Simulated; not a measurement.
# MoKRb2F6, HSE06: a self-consistent calculation at fixed positions

Program: an electronic-structure code (development build), plane waves with its own PAW datasets. The cell is strained, with displaced atoms. It was generated, and needn't be a real material.

## Input

Lengths are in Å, energies in eV and positions fractional. Keys for the starting density, mixing and convergence are left out.

```yaml
crystal:
  lattice:
    - [0.043709, 4.415812, 4.442244]
    - [4.606382, 0.069253, 4.416699]
    - [4.53181, 4.315695, 0.143825]
  atoms:
    - { symbol: Mo, position: [0.980344, 0.98798, 0.024079] }
    - { symbol: K, position: [0.452573, 0.538045, 0.494402] }
    - { symbol: Rb, position: [0.291014, 0.218043, 0.26342] }
    - { symbol: Rb, position: [0.724153, 0.777119, 0.722168] }
    - { symbol: F, position: [0.785083, 0.168546, 0.278492] }
    - { symbol: F, position: [0.270407, 0.750955, 0.154923] }
    - { symbol: F, position: [0.194251, 0.776819, 0.822607] }
    - { symbol: F, position: [0.75763, 0.259398, 0.744002] }
    - { symbol: F, position: [0.241689, 0.208851, 0.748035] }
    - { symbol: F, position: [0.766523, 0.806744, 0.210826] }
kpoints:
  mp_grid: { grid: [2, 2, 2], shift: [0, 0, 0] }
magnetization:
  spin_polarized: false
scf:
  occupations: { method: cold, width: 0.0571 }
hamiltonian:
  pseudopotentials: { kind: paw }
  xc: hse06
basis:
  ecutwfc: 420
```

## Result

The hybrid ran on the mesh above. Its free energy and density were then corrected to a 4×4×4 mesh, by adding the change that a PBE run showed between the two meshes.

- Free energy: -17890.9411 eV per cell, -1789.0941 eV per atom (its zero depends on the PAW datasets)
- Valence electrons: 83
- k-points at the start of the run: 8
- Spin: not polarised

Electrons near each atom are the smooth valence density's integral over a sphere (radii in Å: Mo 1.40, K 1.40, Rb 1.40, F 0.96). The spheres may overlap, only waves up to 11 Å⁻¹ are summed, and the values aren't ionic charges.

| Atom | Electrons |
|---|---|
| Mo 1 | 13.83 |
| K 2 | 7.97 |
| Rb 3 | 7.46 |
| Rb 4 | 7.48 |
| F 5 | 6.79 |
| F 6 | 6.84 |
| F 7 | 6.83 |
| F 8 | 6.74 |
| F 9 | 6.76 |
| F 10 | 6.91 |

Long-wave Fourier components of the smooth valence density, as its integral over the cell times exp(-iG·r), in electrons:

| h k l | d, Å | Re | Im |
|---|---|---|---|
| 1 1 1 | 5.191 | 15.4 | 0.46 |
| 1 0 0 | 5.125 | 5.56 | -0.30 |
| 0 1 0 | 5.077 | 14.3 | 2.90 |
| 0 0 1 | 4.967 | 8.62 | -1.01 |
| 0 1 1 | 4.546 | 17.8 | 3.24 |
| 1 1 0 | 4.354 | 18.1 | 5.10 |
| 1 0 1 | 4.329 | 17.6 | -2.78 |
| 1 2 1 | 3.187 | 13.8 | 1.27 |
| 1 -1 0 | 3.147 | 11.2 | 4.47 |
| 2 1 1 | 3.131 | 10.7 | 1.45 |
| 1 1 2 | 3.123 | 14.1 | 1.78 |
| 1 0 -1 | 3.103 | 10.8 | -3.64 |
| 0 1 -1 | 3.011 | 9.80 | 10.7 |
| 1 2 2 | 2.743 | 4.86 | 4.94 |

This state isn't known to be the ground state.
